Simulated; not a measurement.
# Li4Ga8W2, PBE: a self-consistent calculation at fixed positions

Program: an electronic-structure code (development build), plane waves with its own PAW datasets. The cell is a known structure type with other elements put in, at an estimated volume. It was generated, and needn't be a real material.

## Input

Lengths are in Å, energies in eV and positions fractional. Keys for the starting density, mixing and convergence are left out.

```yaml
crystal:
  lattice:
    - [5.6720914, 3.45758498, 0.0]
    - [5.6720914, -3.45758498, 0.0]
    - [0.05705168, 0.0, -5.8063013]
  atoms:
    - { symbol: Li, position: [0.188, 0.464, 0.805] }
    - { symbol: Li, position: [0.536, 0.812, 0.695] }
    - { symbol: Li, position: [0.812, 0.536, 0.195] }
    - { symbol: Li, position: [0.464, 0.188, 0.305] }
    - { symbol: Ga, position: [0.484, 0.236, 0.621] }
    - { symbol: Ga, position: [0.764, 0.516, 0.879] }
    - { symbol: Ga, position: [0.516, 0.764, 0.379] }
    - { symbol: Ga, position: [0.236, 0.484, 0.121] }
    - { symbol: Ga, position: [0.031, 0.191, 0.437] }
    - { symbol: Ga, position: [0.809, 0.969, 0.063] }
    - { symbol: Ga, position: [0.969, 0.809, 0.563] }
    - { symbol: Ga, position: [0.191, 0.031, 0.937] }
    - { symbol: W, position: [0.8298, 0.1702, 0.75], spin: 1.0 }
    - { symbol: W, position: [0.1702, 0.8298, 0.25], spin: 1.0 }
kpoints:
  mp_grid: { grid: [3, 3, 3], shift: [0.0, 0.0, 0.0] }
magnetization:
  spin_polarized: true
scf:
  occupations: { method: fermi_dirac }
hamiltonian:
  pseudopotentials: { kind: paw }
  xc: pbe
basis:
  ecutwfc: 420
```

## Result

- Free energy: -51836.1553 eV per cell, -3702.5825 eV per atom (its zero depends on the PAW datasets)
- Energy extrapolated to zero smearing: -51836.0509 eV per cell
- Valence electrons: 144
- k-points at the start of the run: 10
- Spin: collinear, with every site's spin moment under 0.01 μB

Electrons near each atom are the smooth valence density's integral over a sphere (radii in Å: Li 1.40, Ga 1.40, W 1.40). The spheres may overlap, only waves up to 11 Å⁻¹ are summed, and the values aren't ionic charges.

| Atom | Electrons |
|---|---|
| Li 1 | 3.60 |
| Li 2 | 3.60 |
| Li 3 | 3.60 |
| Li 4 | 3.60 |
| Ga 5 | 12.40 |
| Ga 6 | 12.40 |
| Ga 7 | 12.40 |
| Ga 8 | 12.40 |
| Ga 9 | 12.38 |
| Ga 10 | 12.38 |
| Ga 11 | 12.38 |
| Ga 12 | 12.38 |
| W 13 | 13.17 |
| W 14 | 13.17 |

Long-wave Fourier components of the smooth valence density, as its integral over the cell times exp(-iG·r), in electrons:

| h k l | d, Å | Re | Im |
|---|---|---|---|
| 0 1 0 | 5.904 | 18.4 | 0.00 |
| 1 0 0 | 5.904 | 18.4 | 0.00 |
| 1 1 0 | 5.672 | 16.8 | 0.00 |
| 0 1 1 | 4.151 | 15.0 | 0.00 |
| 1 0 1 | 4.151 | -15.0 | 0.00 |
| 0 1 -1 | 4.129 | -28.1 | 0.00 |
| 1 0 -1 | 4.129 | 28.1 | 0.00 |
| 1 -1 0 | 3.458 | 11.0 | 0.00 |
| 1 2 0 | 3.318 | 20.2 | 0.00 |
| 2 1 0 | 3.318 | 20.2 | 0.00 |
| 1 -1 1 | 2.971 | 17.4 | 0.00 |
| 1 -1 -1 | 2.971 | -17.4 | 0.00 |
| 0 2 0 | 2.952 | -3.96 | 0.00 |
| 2 0 0 | 2.952 | -3.96 | 0.00 |

This state isn't known to be the ground state.
